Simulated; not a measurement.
# BeN2, a composed functional: a self-consistent calculation at fixed positions

Program: an electronic-structure code (development build), plane waves with its own PAW datasets. The cell is a known structure type with other elements put in, at an estimated volume. It was generated, and needn't be a real material.

## Input

Lengths are in Å, energies in eV and positions fractional. Keys for the starting density, mixing and convergence are left out.

```yaml
crystal:
  lattice:
    - [0.0, 2.154003, 2.154003]
    - [2.154003, 0.0, 2.154003]
    - [2.154003, 2.154003, 0.0]
  atoms:
    - { symbol: Be, position: [0.0, 0.0, 0.0] }
    - { symbol: "N", position: [0.25, 0.25, 0.25] }
    - { symbol: "N", position: [0.75, 0.75, 0.75] }
kpoints:
  mp_grid: { grid: [4, 4, 4], shift: [0, 0, 0] }
magnetization:
  spin_polarized: false
scf:
  occupations: { method: fermi_dirac }
hamiltonian:
  pseudopotentials: { kind: paw }
  xc: { preset: r2scan0, exx: 0.252 }
basis:
  ecutwfc: 500
```

## Result

The hybrid ran on the mesh above. Its free energy and density were then corrected to a 7×7×7 mesh, by adding the change that an r2SCAN run showed between the two meshes.

- Free energy: -856.6139 eV per cell, -285.5380 eV per atom (its zero depends on the PAW datasets)
- Valence electrons: 12
- k-points at the start of the run: 8
- Spin: not polarised

Electrons near each atom are the smooth valence density's integral over a sphere (radii in Å: Be 1.31, N 1.02). The spheres may overlap, only waves up to 11 Å⁻¹ are summed, and the values aren't ionic charges.

| Atom | Electrons |
|---|---|
| Be 1 | 3.70 |
| N 2 | 4.68 |
| N 3 | 4.68 |

Long-wave Fourier components of the smooth valence density, as its integral over the cell times exp(-iG·r), in electrons:

| h k l | d, Å | Re | Im |
|---|---|---|---|
| 0 0 1 | 2.487 | 0.30 | 0.00 |
| 0 1 0 | 2.487 | 0.30 | 0.00 |
| 1 0 0 | 2.487 | 0.30 | 0.00 |
| 1 1 1 | 2.487 | 0.30 | 0.00 |
| 0 1 1 | 2.154 | -4.37 | 0.00 |
| 1 0 1 | 2.154 | -4.37 | 0.00 |
| 1 1 0 | 2.154 | -4.37 | 0.00 |
| 1 2 1 | 1.523 | 2.05 | 0.00 |
| 2 1 1 | 1.523 | 2.05 | 0.00 |
| 0 1 -1 | 1.523 | 2.05 | 0.00 |
| 1 0 -1 | 1.523 | 2.05 | 0.00 |
| 1 1 2 | 1.523 | 2.05 | 0.00 |
| 1 -1 0 | 1.523 | 2.05 | 0.00 |
| 0 1 2 | 1.299 | -0.10 | 0.00 |

This state isn't known to be the ground state.
